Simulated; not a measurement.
# As4Te6, PBE: a self-consistent calculation at fixed positions

Program: an electronic-structure code (development build), plane waves with its own PAW datasets. The cell is strained, with displaced atoms. It was generated, and needn't be a real material.

## Input

Lengths are in Å, energies in eV and positions fractional. Keys for the starting density, mixing and convergence are left out.

```yaml
crystal:
  lattice:
    - [-0.035043, 4.11798, -0.016452]
    - [7.212349, -2.121557, -0.121217]
    - [1.053058, 0.032744, -9.753769]
  atoms:
    - { symbol: As, position: [0.653689, 0.270796, 0.54774] }
    - { symbol: As, position: [0.436387, 0.738525, 0.423485] }
    - { symbol: As, position: [0.192524, 0.380615, 0.821034] }
    - { symbol: As, position: [0.821691, 0.607738, 0.126728] }
    - { symbol: Te, position: [0.965652, 0.073616, 0.71123] }
    - { symbol: Te, position: [0.980279, 0.890538, 0.283745] }
    - { symbol: Te, position: [0.825352, 0.553476, 0.655381] }
    - { symbol: Te, position: [0.20547, 0.438319, 0.356942] }
    - { symbol: Te, position: [0.285482, 0.747582, 0.963084] }
    - { symbol: Te, position: [0.601256, 0.204783, 0.043779] }
kpoints:
  mp_grid: { grid: [5, 3, 2], shift: [0.5, 0.5, 0.0] }
magnetization:
  spin_polarized: false
scf:
  occupations: { method: fermi_dirac }
  lower_state_search: "off"
hamiltonian:
  pseudopotentials: { kind: paw }
  xc: pbe
basis:
  ecutwfc: 420
```

## Result

- Free energy: -61301.8615 eV per cell, -6130.1862 eV per atom (its zero depends on the PAW datasets)
- Energy extrapolated to zero smearing: -61301.8093 eV per cell
- Valence electrons: 156
- k-points at the start of the run: 16
- Spin: not polarised

Electrons near each atom are the smooth valence density's integral over a sphere (radii in Å: As 1.40, Te 1.40). The spheres may overlap, only waves up to 11 Å⁻¹ are summed, and the values aren't ionic charges.

| Atom | Electrons |
|---|---|
| As 1 | 14.05 |
| As 2 | 14.21 |
| As 3 | 13.84 |
| As 4 | 13.99 |
| Te 5 | 14.11 |
| Te 6 | 14.13 |
| Te 7 | 14.19 |
| Te 8 | 14.21 |
| Te 9 | 14.12 |
| Te 10 | 13.94 |

Long-wave Fourier components of the smooth valence density, as its integral over the cell times exp(-iG·r), in electrons:

| h k l | d, Å | Re | Im |
|---|---|---|---|
| 0 0 1 | 9.733 | -5.54 | 0.23 |
| 0 1 0 | 7.138 | -22.6 | 1.82 |
| 0 1 1 | 6.135 | 28.7 | 1.99 |
| 0 1 -1 | 5.440 | -19.2 | 5.23 |
| 0 0 2 | 4.867 | 1.36 | -0.69 |
| 0 1 2 | 4.278 | -16.1 | -0.42 |
| 1 -1 0 | 3.975 | -7.34 | -0.49 |
| 1 0 0 | 3.937 | 10.9 | 3.25 |
| 0 1 -2 | 3.805 | 6.71 | 0.90 |
| 1 -1 -1 | 3.715 | -0.59 | -8.60 |
| 1 0 1 | 3.705 | -1.04 | 0.10 |
| 1 -1 1 | 3.646 | -15.1 | -12.1 |
| 1 0 -1 | 3.597 | 1.12 | -12.4 |
| 0 2 0 | 3.569 | -13.7 | -1.85 |

This state isn't known to be the ground state.
